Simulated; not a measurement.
# O6Sr4Cu2, PBE +U: a self-consistent calculation at fixed positions

Program: an electronic-structure code (development build), plane waves with its own PAW datasets. The cell matches entry 1530992 of the Crystallography Open Database, at 0.978 times its volume per atom.

## Input

Lengths are in Å, energies in eV and positions fractional. Keys for the starting density, mixing and convergence are left out.

```yaml
crystal:
  lattice:
    - [-6.31118968, 1.94348888, 1.73866295]
    - [6.31118968, -1.94348888, 1.73866295]
    - [12.62237936, 3.88697776, -3.4773259]
  atoms:
    - { symbol: O, position: [0.0, 0.0, 0.0] }
    - { symbol: O, position: [0.0, 0.0, 0.5] }
    - { symbol: Sr, position: [0.5, 0.3521, 0.42605] }
    - { symbol: Sr, position: [0.5, 0.3521, 0.92605] }
    - { symbol: Sr, position: [0.5, 0.6479, 0.07395] }
    - { symbol: Sr, position: [0.5, 0.6479, 0.57395] }
    - { symbol: Cu, position: [0.5, 0.0, 0.25] }
    - { symbol: Cu, position: [0.5, 0.0, 0.75] }
    - { symbol: O, position: [0.5, 0.1547, 0.32735] }
    - { symbol: O, position: [0.5, 0.1547, 0.82735] }
    - { symbol: O, position: [0.5, 0.8453, 0.17265] }
    - { symbol: O, position: [0.5, 0.8453, 0.67265] }
kpoints:
  mp_grid: { grid: [7, 5, 3], shift: [0.5, 0.5, 0.5] }
magnetization:
  spin_polarized: true
scf:
  occupations: { method: fermi_dirac }
hamiltonian:
  pseudopotentials: { kind: paw }
  xc: pbe
  hubbard:
    projectors: all-electron-ortho-atomic
    sites: [{ species: Cu, l: d, u_eff: 2.6 }]
basis:
  ecutwfc: 420
```

## Result

- Free energy: -30840.7626 eV per cell, -2570.0636 eV per atom (its zero depends on the PAW datasets)
- Energy extrapolated to zero smearing: -30840.7599 eV per cell
- Valence electrons: 114
- k-points at the start of the run: 53 (the crystal's symmetry wasn't imposed)
- Spin: collinear
- Total spin moment of the cell: about 0.0 μB

Electrons near each atom are the smooth valence density's integral over a sphere (radii in Å: O 0.95, Sr 1.40, Cu 1.40). The spheres may overlap, only waves up to 11 Å⁻¹ are summed, and the values aren't ionic charges. The spin moments are the program's own, from other spheres that don't overlap.

| Atom | Electrons | Spin moment, μB |
|---|---|---|
| O 1 | 5.68 | 0.00 |
| O 2 | 5.68 | 0.00 |
| Sr 3 | 8.16 | 0.00 |
| Sr 4 | 8.16 | 0.00 |
| Sr 5 | 8.16 | 0.00 |
| Sr 6 | 8.16 | 0.00 |
| Cu 7 | 19.17 | 0.37 |
| Cu 8 | 19.17 | -0.37 |
| O 9 | 5.64 | 0.06 |
| O 10 | 5.64 | -0.06 |
| O 11 | 5.64 | 0.06 |
| O 12 | 5.64 | -0.06 |

Long-wave Fourier components of the smooth valence density, as its integral over the cell times exp(-iG·r), in electrons:

| h k l | d, Å | Re | Im |
|---|---|---|---|
| 1 -1 -2 | 6.311 | 29.2 | 0.00 |
| 0 0 2 | 3.715 | -18.7 | 0.00 |
| 1 -1 0 | 3.715 | -18.7 | 0.00 |
| 0 1 0 | 3.352 | 38.3 | 0.00 |
| 1 0 -2 | 3.352 | 38.3 | 0.00 |
| 2 -2 -4 | 3.156 | 8.23 | 0.00 |
| 1 -1 -4 | 2.855 | -18.8 | 0.00 |
| 2 -2 -2 | 2.855 | -18.8 | 0.00 |
| 1 -2 -2 | 2.680 | 34.6 | 0.00 |
| 2 -1 -4 | 2.680 | 34.6 | 0.00 |
| 0 1 -2 | 2.592 | -50.5 | 0.00 |
| 1 0 0 | 2.592 | -50.5 | 0.00 |
| 0 1 2 | 2.397 | -8.78 | 0.00 |
| 1 0 -4 | 2.397 | -8.78 | 0.00 |

This state isn't known to be the ground state.
